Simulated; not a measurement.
# Bi2Mg2Ba, r2SCAN: a self-consistent calculation at fixed positions

Program: an electronic-structure code (development build), plane waves with its own PAW datasets. The cell matches entry 7221204 of the Crystallography Open Database, at 1.005 times its volume per atom.

## Input

Lengths are in Å, energies in eV and positions fractional. Keys for the starting density, mixing and convergence are left out.

```yaml
crystal:
  lattice:
    - [2.434059, 4.21591, 0.0]
    - [-2.434059, 4.21591, 0.0]
    - [0.0, 0.0, 8.23373]
  atoms:
    - { symbol: Bi, position: [0.3333, 0.3334, 0.2641] }
    - { symbol: Bi, position: [0.6667, 0.6666, 0.7359] }
    - { symbol: Mg, position: [0.3333, 0.3334, 0.6274] }
    - { symbol: Mg, position: [0.6667, 0.6666, 0.3726] }
    - { symbol: Ba, position: [0.0, 0.0, 0.0] }
kpoints:
  mp_grid: { grid: [4, 4, 3], shift: [0.0, 0.0, 0.5] }
magnetization:
  spin_polarized: false
scf:
  occupations: { method: fermi_dirac }
  lower_state_search: "off"
hamiltonian:
  pseudopotentials: { kind: paw }
  xc: r2scan
basis:
  ecutwfc: 500
```

## Result

- Free energy: -34643.3109 eV per cell, -6928.6622 eV per atom (its zero depends on the PAW datasets)
- Energy extrapolated to zero smearing: -34643.3105 eV per cell
- Valence electrons: 60
- k-points at the start of the run: 17
- Spin: not polarised

Electrons near each atom are the smooth valence density's integral over a sphere (radii in Å: Bi 1.40, Mg 1.40, Ba 1.40). The spheres may overlap, only waves up to 11 Å⁻¹ are summed, and the values aren't ionic charges.

| Atom | Electrons |
|---|---|
| Bi 1 | 13.06 |
| Bi 2 | 13.06 |
| Mg 3 | 8.81 |
| Mg 4 | 8.81 |
| Ba 5 | 7.35 |

Long-wave Fourier components of the smooth valence density, as its integral over the cell times exp(-iG·r), in electrons:

| h k l | d, Å | Re | Im |
|---|---|---|---|
| 0 0 1 | 8.234 | -7.07 | 0.00 |
| 0 1 0 | 4.216 | -13.3 | 0.00 |
| 1 1 0 | 4.216 | -13.3 | 0.00 |
| 1 0 0 | 4.216 | -13.3 | 0.00 |
| 0 0 2 | 4.117 | -15.9 | 0.00 |
| 0 1 1 | 3.753 | 3.59 | 0.00 |
| 0 1 -1 | 3.753 | 18.4 | 0.00 |
| 1 1 1 | 3.753 | 18.4 | 0.00 |
| 1 1 -1 | 3.753 | 3.58 | 0.00 |
| 1 0 1 | 3.753 | 3.58 | 0.00 |
| 1 0 -1 | 3.753 | 18.4 | 0.00 |
| 0 1 2 | 2.946 | 1.40 | 0.00 |
| 0 1 -2 | 2.946 | 20.9 | 0.00 |
| 1 1 2 | 2.946 | 20.9 | 0.00 |

This state isn't known to be the ground state.
